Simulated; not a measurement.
# ErO2Ni, a composed functional: a self-consistent calculation at fixed positions

Program: an electronic-structure code (development build), plane waves with its own PAW datasets. The cell is a known structure type with other elements put in, at an estimated volume. It was generated, and needn't be a real material.

## Input

Lengths are in Å, energies in eV and positions fractional. Keys for the starting density, mixing and convergence are left out.

```yaml
crystal:
  lattice:
    - [-3.553944, 0.0, 0.0]
    - [0.0, -2.246229, 3.010647]
    - [0.0, 2.246229, 3.010647]
  atoms:
    - { symbol: Er, position: [0.0, 0.0, 0.0] }
    - { symbol: O, position: [0.5, 0.145, 0.453] }
    - { symbol: O, position: [0.5, 0.453, 0.145] }
    - { symbol: Ni, position: [0.5, 0.622, 0.622] }
kpoints:
  mp_grid: { grid: [3, 3, 3], shift: [0, 0, 0] }
magnetization:
  spin_polarized: false
scf:
  occupations: { method: fermi_dirac }
hamiltonian:
  pseudopotentials: { kind: paw }
  xc:
    exchange: hjs_pbesol
    correlation: pbesol
    exx: { coeff: 0.307, omega: 0.193 }
basis:
  ecutwfc: 420
```

## Result

The hybrid ran on the mesh above. Its free energy and density were then corrected to a 5×5×5 mesh, by adding the change that a PBEsol run showed between the two meshes.

- Free energy: -18944.7849 eV per cell, -4736.1962 eV per atom (its zero depends on the PAW datasets)
- Valence electrons: 52
- k-points at the start of the run: 8
- Spin: not polarised

Electrons near each atom are the smooth valence density's integral over a sphere (radii in Å: Er 1.40, O 0.95, Ni 1.38). The spheres may overlap, only waves up to 11 Å⁻¹ are summed, and the values aren't ionic charges.

| Atom | Electrons |
|---|---|
| Er 1 | 20.11 |
| O 2 | 5.91 |
| O 3 | 5.91 |
| Ni 4 | 18.38 |

Long-wave Fourier components of the smooth valence density, as its integral over the cell times exp(-iG·r), in electrons:

| h k l | d, Å | Re | Im |
|---|---|---|---|
| 0 0 1 | 3.601 | 3.92 | 5.20 |
| 0 1 0 | 3.601 | 3.92 | 5.20 |
| 1 0 0 | 3.554 | -8.04 | 0.00 |
| 0 1 1 | 3.011 | 8.10 | -8.76 |
| 1 0 1 | 2.529 | 23.3 | -4.61 |
| 1 0 -1 | 2.529 | 23.3 | 4.61 |
| 1 1 0 | 2.529 | 23.3 | -4.61 |
| 1 -1 0 | 2.529 | 23.3 | 4.61 |
| 1 1 1 | 2.297 | 17.2 | 7.71 |
| 1 -1 -1 | 2.297 | 17.2 | -7.71 |
| 0 1 -1 | 2.246 | 20.6 | 0.00 |
| 1 1 -1 | 1.899 | 1.84 | 0.00 |
| 1 -1 1 | 1.899 | 1.84 | 0.00 |
| 0 1 2 | 1.833 | 18.2 | 9.03 |

A later search on this cell and these settings reached a lower state, so the state above isn't the ground state.
